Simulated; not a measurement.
# Nb3N3, RPBE +U with spin-orbit coupling: a self-consistent calculation at fixed positions

Program: an electronic-structure code (development build), plane waves with its own PAW datasets. The cell is a known structure type with other elements put in, then strained and with its atoms displaced. It was generated, and needn't be a real material.

## Input

Lengths are in Å, energies in eV and positions fractional. Keys for the starting density, mixing and convergence are left out.

```yaml
crystal:
  lattice:
    - [4.160456, 0.023169, 0.029856]
    - [0.023169, 4.083337, 0.01837]
    - [0.029856, 0.01837, 4.140797]
  atoms:
    - { symbol: Nb, position: [0.495923, 0.509797, 0.992156], spin: 1, spin_axis: [0.00721, 0.00444, 0.99996] }
    - { symbol: Nb, position: [0.006117, 0.487119, 0.489853], spin: 1, spin_axis: [0.00721, 0.00444, 0.99996] }
    - { symbol: Nb, position: [0.50268, 0.989531, 0.492366], spin: 1, spin_axis: [0.00721, 0.00444, 0.99996] }
    - { symbol: "N", position: [0.486648, 0.990419, 0.006911] }
    - { symbol: "N", position: [0.995715, 0.493686, 0.018283] }
    - { symbol: "N", position: [0.998221, 0.999466, 0.490312] }
kpoints:
  mp_grid: { grid: [4, 5, 4], shift: [0.5, 0.0, 0.5] }
magnetization:
  noncollinear: true
  spin_orbit: true
scf:
  occupations: { method: fermi_dirac }
hamiltonian:
  pseudopotentials: { kind: paw_fr }
  xc: rpbe
  hubbard:
    projectors: all-electron-ortho-atomic
    sites: [{ species: Nb, l: d, u_eff: 1.31 }]
basis:
  ecutwfc: 420
```

## Result

- Free energy: -14835.0960 eV per cell, -2472.5160 eV per atom (its zero depends on the PAW datasets)
- Energy extrapolated to zero smearing: -14835.0247 eV per cell
- Valence electrons: 54
- k-points at the start of the run: 80
- Spin: spinor wavefunctions, with every site's spin moment under 0.01 μB

Electrons near each atom are the smooth valence density's integral over a sphere (radii in Å: Nb 1.40, N 1.02). The spheres may overlap, only waves up to 11 Å⁻¹ are summed, and the values aren't ionic charges.

| Atom | Electrons |
|---|---|
| Nb 1 | 12.00 |
| Nb 2 | 12.06 |
| Nb 3 | 11.96 |
| N 4 | 5.14 |
| N 5 | 5.10 |
| N 6 | 5.12 |

Eigenvalues of the Hubbard occupation matrices (spin and orbital together):

- Nb 1 4d: 0.30 0.30 0.38 0.38 0.40 0.40 0.41 0.41 0.46 0.46
- Nb 2 4d: 0.31 0.31 0.38 0.38 0.39 0.39 0.40 0.40 0.46 0.46
- Nb 3 4d: 0.30 0.30 0.37 0.37 0.40 0.41 0.44 0.44 0.46 0.46

Long-wave Fourier components of the smooth valence density, as its integral over the cell times exp(-iG·r), in electrons:

| h k l | d, Å | Re | Im |
|---|---|---|---|
| 1 0 0 | 4.160 | -4.82 | -0.62 |
| 0 0 1 | 4.140 | -4.82 | -1.48 |
| 0 1 0 | 4.083 | -4.73 | 0.53 |
| 1 0 1 | 2.956 | -9.93 | -1.14 |
| 1 1 0 | 2.930 | -9.81 | -1.52 |
| 0 1 1 | 2.920 | -9.82 | 0.40 |
| 1 0 -1 | 2.914 | -9.74 | 0.63 |
| 1 -1 0 | 2.898 | -9.66 | 1.90 |
| 0 1 -1 | 2.894 | -9.62 | 0.74 |
| 1 1 1 | 2.411 | 6.99 | 0.78 |
| 1 -1 1 | 2.378 | 6.80 | 0.48 |
| 1 1 -1 | 2.374 | 6.87 | -1.43 |
| 1 -1 -1 | 2.370 | 6.67 | -1.71 |
| 2 0 0 | 2.080 | 18.8 | 0.34 |

This state isn't known to be the ground state.
